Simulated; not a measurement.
# NiSnF6, PBE +U: a self-consistent calculation at fixed positions

Program: an electronic-structure code (development build), plane waves with its own PAW datasets. The cell is a slab in vacuum. It was generated, and needn't be a real material.

## Input

Lengths are in Å, energies in eV and positions fractional. Keys for the starting density, mixing and convergence are left out.

```yaml
crystal:
  lattice:
    - [5.300856, 0.0, 0.0]
    - [2.630484, 4.605358, 0.0]
    - [0.0, 0.0, 20.49687951]
  atoms:
    - { symbol: Ni, position: [0.218171, 0.179067, 0.58530273] }
    - { symbol: Sn, position: [0.864463, 0.898964, 0.47206308] }
    - { symbol: F, position: [0.207875, 0.599283, 0.53014201] }
    - { symbol: F, position: [0.809726, 0.2178, 0.52404497] }
    - { symbol: F, position: [0.626476, 0.819233, 0.52389363] }
    - { symbol: F, position: [0.536639, 0.163279, 0.41568249] }
    - { symbol: F, position: [0.925992, 0.546691, 0.41469727] }
    - { symbol: F, position: [0.158986, 0.930308, 0.41695892] }
kpoints:
  mp_grid: { grid: [4, 4, 1], shift: [0.0, 0.5, 0.0] }
magnetization:
  spin_polarized: true
scf:
  occupations: { method: fermi_dirac }
hamiltonian:
  pseudopotentials: { kind: paw }
  xc: pbe
  hubbard:
    projectors: all-electron-ortho-atomic
    sites: [{ species: Ni, l: d, u_eff: 7.0 }]
efield:
  axis: 3
  dipole_correction: true
  amplitude: 0.298
basis:
  ecutwfc: 420
```

## Result

- Free energy: -16707.4249 eV per cell, -2088.4281 eV per atom (its zero depends on the PAW datasets)
- Energy extrapolated to zero smearing: -16707.3290 eV per cell
- Valence electrons: 74
- k-points at the start of the run: 8
- Spin: collinear
- Total spin moment of the cell: about 2.0 μB

Electrons near each atom are the smooth valence density's integral over a sphere (radii in Å: Ni 1.38, Sn 1.40, F 0.96). The spheres may overlap, only waves up to 11 Å⁻¹ are summed, and the values aren't ionic charges. The spin moments are the program's own, from other spheres that don't overlap.

| Atom | Electrons | Spin moment, μB |
|---|---|---|
| Ni 1 | 16.65 | 1.06 |
| Sn 2 | 13.01 | 0.00 |
| F 3 | 6.65 | 0.01 |
| F 4 | 6.72 | 0.01 |
| F 5 | 6.75 | 0.01 |
| F 6 | 6.60 | 0.22 |
| F 7 | 6.52 | 0.34 |
| F 8 | 6.58 | 0.23 |

Eigenvalues of the Hubbard occupation matrices (spin up; spin down):

- Ni 1 3d: 0.99 1.00 1.00 1.00 1.00; 0.01 0.88 0.99 1.00 1.00

Long-wave Fourier components of the smooth valence density, as the integral over the cell of the density times exp(-iG·r), in electrons:

| h k l | d, Å | Re | Im |
|---|---|---|---|
| 0 0 1 | 20.497 | -67.6 | -0.67 |
| 0 0 2 | 10.248 | 50.3 | 0.76 |
| 0 0 3 | 6.832 | -27.3 | 0.10 |
| 0 0 4 | 5.124 | 5.13 | -1.86 |
| 0 1 0 | 4.605 | 16.7 | -5.50 |
| 1 0 0 | 4.603 | 12.3 | -4.15 |
| 1 1 0 | 4.586 | -11.8 | 5.31 |
| 0 1 1 | 4.493 | -8.15 | 3.72 |
| 0 1 -1 | 4.493 | -22.3 | 3.44 |
| 1 0 1 | 4.491 | -3.13 | 1.00 |
| 1 0 -1 | 4.491 | -19.4 | 3.13 |
| 1 1 1 | 4.475 | 16.3 | -10.6 |
| 1 1 -1 | 4.475 | 3.00 | -1.57 |
| 0 1 2 | 4.201 | -0.87 | 1.71 |

This state isn't known to be the ground state.
